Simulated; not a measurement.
# Hg2La2Cs2Se6, r2SCAN: a self-consistent calculation at fixed positions

Program: an electronic-structure code (development build), plane waves with its own PAW datasets. The cell is a slab in vacuum. It was generated, and needn't be a real material.

## Input

Lengths are in Å, energies in eV and positions fractional. Keys for the starting density, mixing and convergence are left out.

```yaml
crystal:
  lattice:
    - [7.902076, 0.0, 0.0]
    - [-0.061238, 11.01964, 0.0]
    - [0.0, 0.0, 20.97975107]
  atoms:
    - { symbol: Hg, position: [0.171153, 0.758646, 0.49310024] }
    - { symbol: Hg, position: [0.995667, 0.253263, 0.51200704] }
    - { symbol: La, position: [0.162424, 0.027564, 0.59484743] }
    - { symbol: La, position: [0.012326, 0.511229, 0.41260413] }
    - { symbol: Cs, position: [0.634767, 0.770413, 0.55080999] }
    - { symbol: Cs, position: [0.529006, 0.227996, 0.45465301] }
    - { symbol: Se, position: [0.329816, 0.966394, 0.48321052] }
    - { symbol: Se, position: [0.877485, 0.458099, 0.54163295] }
    - { symbol: Se, position: [0.849237, 0.058705, 0.530828] }
    - { symbol: Se, position: [0.302936, 0.538611, 0.48418381] }
    - { symbol: Se, position: [0.89116, 0.750777, 0.41094534] }
    - { symbol: Se, position: [0.140498, 0.239947, 0.40515257] }
kpoints:
  mp_grid: { grid: [3, 2, 1], shift: [0.0, 0.5, 0.0] }
magnetization:
  spin_polarized: false
scf:
  occupations: { method: methfessel_paxton, width: 0.1378 }
  lower_state_search: "off"
hamiltonian:
  pseudopotentials: { kind: paw }
  xc: r2scan
efield:
  axis: 3
  dipole_correction: true
  amplitude: -0.263
basis:
  ecutwfc: 500
```

## Result

- Free energy: -84433.6863 eV per cell, -7036.1405 eV per atom (its zero depends on the PAW datasets)
- Energy extrapolated to zero smearing: -84433.6957 eV per cell
- Valence electrons: 176
- k-points at the start of the run: 3
- Spin: not polarised

Electrons near each atom are the smooth valence density's integral over a sphere (radii in Å: Hg 1.40, La 1.40, Cs 1.40, Se 1.40). The spheres may overlap, only waves up to 11 Å⁻¹ are summed, and the values aren't ionic charges.

| Atom | Electrons |
|---|---|
| Hg 1 | 18.56 |
| Hg 2 | 18.77 |
| La 3 | 8.21 |
| La 4 | 8.20 |
| Cs 5 | 6.68 |
| Cs 6 | 6.70 |
| Se 7 | 15.01 |
| Se 8 | 15.01 |
| Se 9 | 15.06 |
| Se 10 | 15.00 |
| Se 11 | 14.96 |
| Se 12 | 14.99 |

Long-wave Fourier components of the smooth valence density, as its integral over the cell times exp(-iG·r), in electrons:

| h k l | d, Å | Re | Im |
|---|---|---|---|
| 0 0 1 | 20.980 | -163 | -12.2 |
| 0 1 0 | 11.020 | 3.15 | -3.60 |
| 0 0 2 | 10.490 | 131 | 19.0 |
| 0 1 1 | 9.756 | -1.40 | 10.9 |
| 0 1 -1 | 9.756 | -4.26 | -5.10 |
| 1 0 0 | 7.902 | 57.9 | -24.0 |
| 0 1 2 | 7.598 | -1.16 | -13.6 |
| 0 1 -2 | 7.598 | 5.45 | 11.3 |
| 1 0 1 | 7.395 | -59.7 | 16.3 |
| 1 0 -1 | 7.395 | -44.0 | 28.9 |
| 0 0 3 | 6.993 | -88.8 | -17.4 |
| 1 -1 0 | 6.439 | -12.6 | 9.21 |
| 1 1 0 | 6.405 | -5.50 | -18.5 |
| 1 0 2 | 6.312 | 51.5 | -11.0 |

This state isn't known to be the ground state.
